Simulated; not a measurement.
# LaSe2RbBe3F6, PBE: a self-consistent calculation at fixed positions

Program: an electronic-structure code (development build), plane waves with its own PAW datasets. The cell is a stack of two films. It was generated, and needn't be a real material.

## Input

Lengths are in Å, energies in eV and positions fractional. Keys for the starting density, mixing and convergence are left out.

```yaml
crystal:
  lattice:
    - [4.426533, 0.008226, -0.051077]
    - [-2.220387, -3.857296, 0.03234]
    - [-0.153364, -0.023582, 13.152683]
  atoms:
    - { symbol: La, position: [0.510976, 0.226781, 0.349024] }
    - { symbol: Se, position: [0.846279, 0.889971, 0.453772] }
    - { symbol: Se, position: [0.185226, 0.552233, 0.248165] }
    - { symbol: Rb, position: [0.826648, 0.892904, 0.081606] }
    - { symbol: Be, position: [0.323867, 0.393464, 0.679113] }
    - { symbol: Be, position: [0.801945, 0.950281, 0.814428] }
    - { symbol: Be, position: [0.832465, 0.450969, 0.950825] }
    - { symbol: F, position: [0.546569, 0.323586, 0.628961] }
    - { symbol: F, position: [0.481975, 0.69061, 0.76701] }
    - { symbol: F, position: [0.898772, 0.792456, 0.906683] }
    - { symbol: F, position: [0.74787, 0.200021, 0.863487] }
    - { symbol: F, position: [0.072383, 0.102494, 0.731222] }
    - { symbol: F, position: [0.191591, 0.546039, 0.584906] }
kpoints:
  mp_grid: { grid: [5, 5, 2], shift: [0.5, 0.0, 0.0] }
magnetization:
  spin_polarized: false
scf:
  occupations: { method: fermi_dirac }
  lower_state_search: "off"
hamiltonian:
  pseudopotentials: { kind: paw }
  xc: pbe
basis:
  ecutwfc: 420
```

## Result

- Free energy: -25593.5720 eV per cell, -1968.7363 eV per atom (its zero depends on the PAW datasets)
- Energy extrapolated to zero smearing: -25593.4437 eV per cell
- Valence electrons: 100
- k-points at the start of the run: 26
- Spin: not polarised

Electrons near each atom are the smooth valence density's integral over a sphere (radii in Å: La 1.40, Se 1.40, Rb 1.40, Be 1.31, F 0.96). The spheres may overlap, only waves up to 11 Å⁻¹ are summed, and the values aren't ionic charges.

| Atom | Electrons |
|---|---|
| La 1 | 8.26 |
| Se 2 | 14.90 |
| Se 3 | 15.15 |
| Rb 4 | 7.56 |
| Be 5 | 7.29 |
| Be 6 | 7.43 |
| Be 7 | 3.93 |
| F 8 | 6.80 |
| F 9 | 6.86 |
| F 10 | 6.86 |
| F 11 | 6.87 |
| F 12 | 6.89 |
| F 13 | 6.64 |

Long-wave Fourier components of the smooth valence density, as its integral over the cell times exp(-iG·r), in electrons:

| h k l | d, Å | Re | Im |
|---|---|---|---|
| 0 0 1 | 13.150 | -12.4 | 2.67 |
| 0 0 2 | 6.575 | -10.7 | 9.92 |
| 0 0 3 | 4.383 | -2.92 | 3.50 |
| 0 1 0 | 3.853 | -0.41 | 7.64 |
| 1 -1 0 | 3.844 | 11.6 | 13.7 |
| 1 0 0 | 3.832 | 9.77 | 7.00 |
| 1 -1 -1 | 3.711 | -7.04 | -8.78 |
| 0 1 1 | 3.701 | 8.26 | 9.17 |
| 1 0 -1 | 3.697 | 11.7 | 10.9 |
| 0 1 -1 | 3.694 | -3.61 | -3.32 |
| 1 -1 1 | 3.668 | -3.12 | 8.82 |
| 1 0 1 | 3.661 | -3.54 | 1.16 |
| 1 -1 -2 | 3.350 | 9.05 | -11.3 |
| 1 0 -2 | 3.337 | 23.3 | 18.9 |

This state isn't known to be the ground state.
